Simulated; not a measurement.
# Ag2Mo4Te8, PBE: a self-consistent calculation at fixed positions

Program: an electronic-structure code (development build), plane waves with its own PAW datasets. The cell is a known structure type with other elements put in, then strained and with its atoms displaced. It was generated, and needn't be a real material.

## Input

Lengths are in Å, energies in eV and positions fractional. Keys for the starting density, mixing and convergence are left out.

```yaml
crystal:
  lattice:
    - [-0.005772, 6.069369, 5.989707]
    - [5.943694, 0.063877, 5.920057]
    - [5.842707, 5.898732, 0.164864]
  atoms:
    - { symbol: Ag, position: [0.07239, 0.162016, 0.122283] }
    - { symbol: Ag, position: [0.876613, 0.887265, 0.836321] }
    - { symbol: Mo, position: [0.464945, 0.550733, 0.485008] }
    - { symbol: Mo, position: [0.015417, 0.502142, 0.469875] }
    - { symbol: Mo, position: [0.475785, 0.50243, 0.995368] }
    - { symbol: Mo, position: [0.487474, 0.991809, 0.506167] }
    - { symbol: Te, position: [0.259774, 0.264665, 0.283377] }
    - { symbol: Te, position: [0.307432, 0.740534, 0.730515] }
    - { symbol: Te, position: [0.260568, 0.2582, 0.705246] }
    - { symbol: Te, position: [0.756117, 0.293068, 0.709901] }
    - { symbol: Te, position: [0.703266, 0.272222, 0.280054] }
    - { symbol: Te, position: [0.740798, 0.760322, 0.696524] }
    - { symbol: Te, position: [0.24121, 0.727525, 0.281757] }
    - { symbol: Te, position: [0.70253, 0.718871, 0.307271] }
kpoints:
  mp_grid: { grid: [3, 3, 3], shift: [0.0, 0.0, 0.5] }
magnetization:
  spin_polarized: false
scf:
  occupations: { method: fermi_dirac }
  lower_state_search: "off"
hamiltonian:
  pseudopotentials: { kind: paw }
  xc: pbe
basis:
  ecutwfc: 420
```

## Result

- Free energy: -90840.4439 eV per cell, -6488.6031 eV per atom (its zero depends on the PAW datasets)
- Energy extrapolated to zero smearing: -90840.1381 eV per cell
- Valence electrons: 222
- k-points at the start of the run: 14
- Spin: not polarised

Electrons near each atom are the smooth valence density's integral over a sphere (radii in Å: Ag 1.40, Mo 1.40, Te 1.40). The spheres may overlap, only waves up to 11 Å⁻¹ are summed, and the values aren't ionic charges.

| Atom | Electrons |
|---|---|
| Ag 1 | 18.03 |
| Ag 2 | 17.95 |
| Mo 3 | 12.77 |
| Mo 4 | 12.61 |
| Mo 5 | 12.41 |
| Mo 6 | 12.67 |
| Te 7 | 14.27 |
| Te 8 | 14.34 |
| Te 9 | 14.12 |
| Te 10 | 14.09 |
| Te 11 | 14.13 |
| Te 12 | 14.13 |
| Te 13 | 14.20 |
| Te 14 | 14.26 |

Long-wave Fourier components of the smooth valence density, as its integral over the cell times exp(-iG·r), in electrons:

| h k l | d, Å | Re | Im |
|---|---|---|---|
| 1 0 0 | 6.913 | -10.7 | -2.41 |
| 1 1 1 | 6.905 | 12.3 | 0.40 |
| 0 1 0 | 6.806 | -14.1 | 1.56 |
| 0 0 1 | 6.652 | -29.9 | 0.05 |
| 1 0 1 | 5.948 | 2.74 | -0.76 |
| 0 1 1 | 5.895 | -5.34 | 1.44 |
| 1 1 0 | 5.868 | 3.29 | -5.89 |
| 2 1 1 | 4.263 | -31.2 | -20.9 |
| 1 -1 0 | 4.226 | 28.8 | 17.7 |
| 1 2 1 | 4.194 | -32.0 | -9.40 |
| 1 1 2 | 4.149 | -33.8 | -1.50 |
| 1 0 -1 | 4.125 | 33.7 | -0.16 |
| 0 1 -1 | 4.096 | 31.4 | -18.7 |
| 2 0 1 | 3.632 | -31.2 | -7.75 |

This state isn't known to be the ground state.
